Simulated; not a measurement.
# ZnO4C4H4, a composed functional: a self-consistent calculation at fixed positions

Program: an electronic-structure code (development build), plane waves with its own PAW datasets. The cell is a slab in vacuum. It was generated, and needn't be a real material.

## Input

Lengths are in Å, energies in eV and positions fractional. Keys for the starting density, mixing and convergence are left out.

```yaml
crystal:
  lattice:
    - [4.764136, 0.0, 0.0]
    - [1.086192, -4.653188, 0.0]
    - [0.0, 0.0, 21.89351966]
  atoms:
    - { symbol: Zn, position: [0.043376, 0.028065, 0.40924307] }
    - { symbol: O, position: [0.443624, 0.007878, 0.60879292] }
    - { symbol: O, position: [0.325026, 0.898061, 0.47337725] }
    - { symbol: C, position: [0.618225, 0.581174, 0.56389421] }
    - { symbol: C, position: [0.758283, 0.751523, 0.5183135] }
    - { symbol: H, position: [0.752025, 0.458342, 0.57981954] }
    - { symbol: H, position: [0.91221, 0.579914, 0.4918876] }
    - { symbol: H, position: [0.454443, 0.475883, 0.5407377] }
    - { symbol: H, position: [0.881599, 0.870414, 0.53681427] }
    - { symbol: C, position: [0.422576, 0.79092, 0.61175726] }
    - { symbol: C, position: [0.556314, 0.913853, 0.47530423] }
    - { symbol: O, position: [0.029201, 0.448339, 0.38824274] }
    - { symbol: O, position: [0.660251, 0.048258, 0.43086709] }
kpoints:
  mp_grid: { grid: [4, 4, 1], shift: [0.0, 0.0, 0.0] }
magnetization:
  spin_polarized: false
scf:
  occupations: { method: methfessel_paxton, width: 0.1326 }
  lower_state_search: "off"
hamiltonian:
  pseudopotentials: { kind: paw }
  xc: { exchange: r2scan, correlation: pbe }
efield:
  axis: 3
  dipole_correction: true
  amplitude: 0.26
basis:
  ecutwfc: 500
```

## Result

- Free energy: -6659.0846 eV per cell, -512.2373 eV per atom (its zero depends on the PAW datasets)
- Energy extrapolated to zero smearing: -6659.0779 eV per cell
- Valence electrons: 56
- k-points at the start of the run: 10
- Spin: not polarised

Electrons near each atom are the smooth valence density's integral over a sphere (radii in Å: Zn 1.40, O 0.95, C 1.06, H 0.66). The spheres may overlap, only waves up to 11 Å⁻¹ are summed, and the values aren't ionic charges.

| Atom | Electrons |
|---|---|
| Zn 1 | 11.48 |
| O 2 | 6.21 |
| O 3 | 6.28 |
| C 4 | 4.79 |
| C 5 | 4.90 |
| H 6 | 1.28 |
| H 7 | 0.82 |
| H 8 | 0.82 |
| H 9 | 1.02 |
| C 10 | 5.43 |
| C 11 | 6.18 |
| O 12 | 5.38 |
| O 13 | 5.96 |

Long-wave Fourier components of the smooth valence density, as its integral over the cell times exp(-iG·r), in electrons:

| h k l | d, Å | Re | Im |
|---|---|---|---|
| 0 0 1 | 21.893 | -48.7 | -5.30 |
| 0 0 2 | 10.947 | 30.0 | 9.35 |
| 0 0 3 | 7.298 | -7.72 | -11.2 |
| 0 0 4 | 5.473 | -9.86 | 10.4 |
| 0 1 0 | 4.653 | 17.9 | 7.64 |
| 1 0 0 | 4.639 | -2.48 | 0.81 |
| 0 1 1 | 4.551 | -20.6 | -10.4 |
| 0 1 -1 | 4.551 | -11.3 | -4.80 |
| 1 0 1 | 4.539 | 2.63 | -13.9 |
| 1 0 -1 | 4.539 | 3.23 | 10.8 |
| 0 0 5 | 4.379 | 17.5 | -7.44 |
| 0 1 2 | 4.282 | 18.0 | 14.0 |
| 0 1 -2 | 4.282 | 3.40 | 1.04 |
| 1 0 2 | 4.272 | -3.13 | 22.1 |

This state isn't known to be the ground state.
